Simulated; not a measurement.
# Al2Ni4Gd4, PBEsol: a self-consistent calculation at fixed positions

Program: an electronic-structure code (development build), plane waves with its own PAW datasets. The cell is a known structure type with other elements put in, then strained and with its atoms displaced. It was generated, and needn't be a real material.

## Input

Lengths are in Å, energies in eV and positions fractional. Keys for the starting density, mixing and convergence are left out.

```yaml
crystal:
  lattice:
    - [-0.016368, 5.553728, 0.225604]
    - [4.81847, -2.791445, -0.070051]
    - [1.813048, -0.303904, -7.2353]
  atoms:
    - { symbol: Al, position: [0.185073, 0.984662, 0.235361] }
    - { symbol: Al, position: [0.850297, 0.996919, 0.774593] }
    - { symbol: Ni, position: [0.257468, 0.255741, 0.505626] }
    - { symbol: Ni, position: [0.015622, 0.770337, 0.018337] }
    - { symbol: Ni, position: [0.793281, 0.748755, 0.511182] }
    - { symbol: Ni, position: [0.012403, 0.316462, 0.969545] }
    - { symbol: Gd, position: [0.475829, 0.707101, 0.158954] }
    - { symbol: Gd, position: [0.754635, 0.295455, 0.332019] }
    - { symbol: Gd, position: [0.5242, 0.313554, 0.815426] }
    - { symbol: Gd, position: [0.188267, 0.69016, 0.65053] }
kpoints:
  mp_grid: { grid: [4, 4, 3], shift: [0.5, 0.5, 0.5] }
magnetization:
  spin_polarized: false
scf:
  occupations: { method: fermi_dirac }
  lower_state_search: "off"
hamiltonian:
  pseudopotentials: { kind: paw }
  xc: pbesol
basis:
  ecutwfc: 420
```

## Result

- Free energy: -61156.5731 eV per cell, -6115.6573 eV per atom (its zero depends on the PAW datasets)
- Energy extrapolated to zero smearing: -61154.9145 eV per cell
- Valence electrons: 150
- k-points at the start of the run: 24
- Spin: not polarised

Electrons near each atom are the smooth valence density's integral over a sphere (radii in Å: Al 1.40, Ni 1.38, Gd 1.40). The spheres may overlap, only waves up to 11 Å⁻¹ are summed, and the values aren't ionic charges.

| Atom | Electrons |
|---|---|
| Al 1 | 2.42 |
| Al 2 | 2.27 |
| Ni 3 | 17.56 |
| Ni 4 | 17.83 |
| Ni 5 | 17.65 |
| Ni 6 | 17.65 |
| Gd 7 | 15.91 |
| Gd 8 | 15.93 |
| Gd 9 | 15.97 |
| Gd 10 | 16.04 |

Long-wave Fourier components of the smooth valence density, as its integral over the cell times exp(-iG·r), in electrons:

| h k l | d, Å | Re | Im |
|---|---|---|---|
| 0 0 1 | 7.233 | -2.00 | 3.35 |
| 1 0 0 | 4.795 | 14.9 | -2.56 |
| 1 -1 0 | 4.738 | 5.34 | -9.25 |
| 0 1 0 | 4.676 | -20.3 | 1.66 |
| 0 1 1 | 4.429 | 2.58 | -1.49 |
| 1 -1 -1 | 4.358 | -32.3 | 4.19 |
| 1 0 1 | 4.091 | 26.8 | 2.73 |
| 1 0 -1 | 3.908 | -2.92 | -5.94 |
| 1 -1 1 | 3.659 | -5.84 | 9.53 |
| 0 0 2 | 3.616 | 32.2 | -4.13 |
| 0 1 -1 | 3.564 | -7.04 | 5.96 |
| 0 1 2 | 3.254 | 47.3 | 4.60 |
| 1 -1 -2 | 3.179 | 18.3 | 1.50 |
| 1 0 2 | 2.959 | 18.1 | -5.62 |

This state isn't known to be the ground state.
